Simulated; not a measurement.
# Y2F2O2, a composed functional: a self-consistent calculation at fixed positions

Program: an electronic-structure code (development build), plane waves with its own PAW datasets. The cell is strained, with displaced atoms. It was generated, and needn't be a real material.

## Input

Lengths are in Å, energies in eV and positions fractional. Keys for the starting density, mixing and convergence are left out.

```yaml
crystal:
  lattice:
    - [3.841079, 0.004791, -0.029539]
    - [-1.916391, 3.407523, 0.030557]
    - [-1.968142, 1.164475, 6.375412]
  atoms:
    - { symbol: "Y", position: [0.24593, 0.733456, 0.742576] }
    - { symbol: "Y", position: [0.779393, 0.194201, 0.292522] }
    - { symbol: F, position: [0.372382, 0.625195, 0.107311] }
    - { symbol: F, position: [0.642056, 0.345213, 0.881971] }
    - { symbol: O, position: [0.135649, 0.873472, 0.367634] }
    - { symbol: O, position: [0.887076, 0.117798, 0.620711] }
kpoints:
  mp_grid: { grid: [6, 5, 3], shift: [0.5, 0.0, 0.5] }
magnetization:
  spin_polarized: false
scf:
  occupations: { method: fermi_dirac }
  lower_state_search: "off"
hamiltonian:
  pseudopotentials: { kind: paw }
  xc: { exchange: { b88: 0.78, pbe: 0.22 }, correlation: pbesol }
basis:
  ecutwfc: 420
```

## Result

- Free energy: -10507.3401 eV per cell, -1751.2234 eV per atom (its zero depends on the PAW datasets)
- Energy extrapolated to zero smearing: -10507.3401 eV per cell
- Valence electrons: 48
- k-points at the start of the run: 45
- Spin: not polarised

Electrons near each atom are the smooth valence density's integral over a sphere (radii in Å: Y 1.40, F 0.96, O 0.95). The spheres may overlap, only waves up to 11 Å⁻¹ are summed, and the values aren't ionic charges.

| Atom | Electrons |
|---|---|
| Y 1 | 8.82 |
| Y 2 | 9.05 |
| F 3 | 6.74 |
| F 4 | 6.74 |
| O 5 | 5.73 |
| O 6 | 5.74 |

Long-wave Fourier components of the smooth valence density, as its integral over the cell times exp(-iG·r), in electrons:

| h k l | d, Å | Re | Im |
|---|---|---|---|
| 0 0 1 | 6.355 | -0.74 | 0.30 |
| 0 1 0 | 3.351 | 1.17 | -0.20 |
| 1 -1 -1 | 3.303 | -2.69 | 0.73 |
| 1 0 0 | 3.295 | 0.54 | -0.23 |
| 0 1 1 | 3.220 | -11.2 | -1.31 |
| 0 0 2 | 3.177 | -8.86 | 2.42 |
| 1 0 -1 | 3.169 | -11.3 | -0.32 |
| 1 -1 0 | 3.137 | -11.8 | 3.46 |
| 0 1 -1 | 2.761 | -10.4 | 2.55 |
| 1 -1 -2 | 2.760 | -9.42 | 2.84 |
| 1 0 1 | 2.729 | -10.0 | -1.32 |
| 0 1 2 | 2.554 | 2.46 | 0.52 |
| 1 0 -2 | 2.528 | 2.33 | 0.34 |
| 1 -1 1 | 2.491 | 2.20 | -1.42 |

This state isn't known to be the ground state.
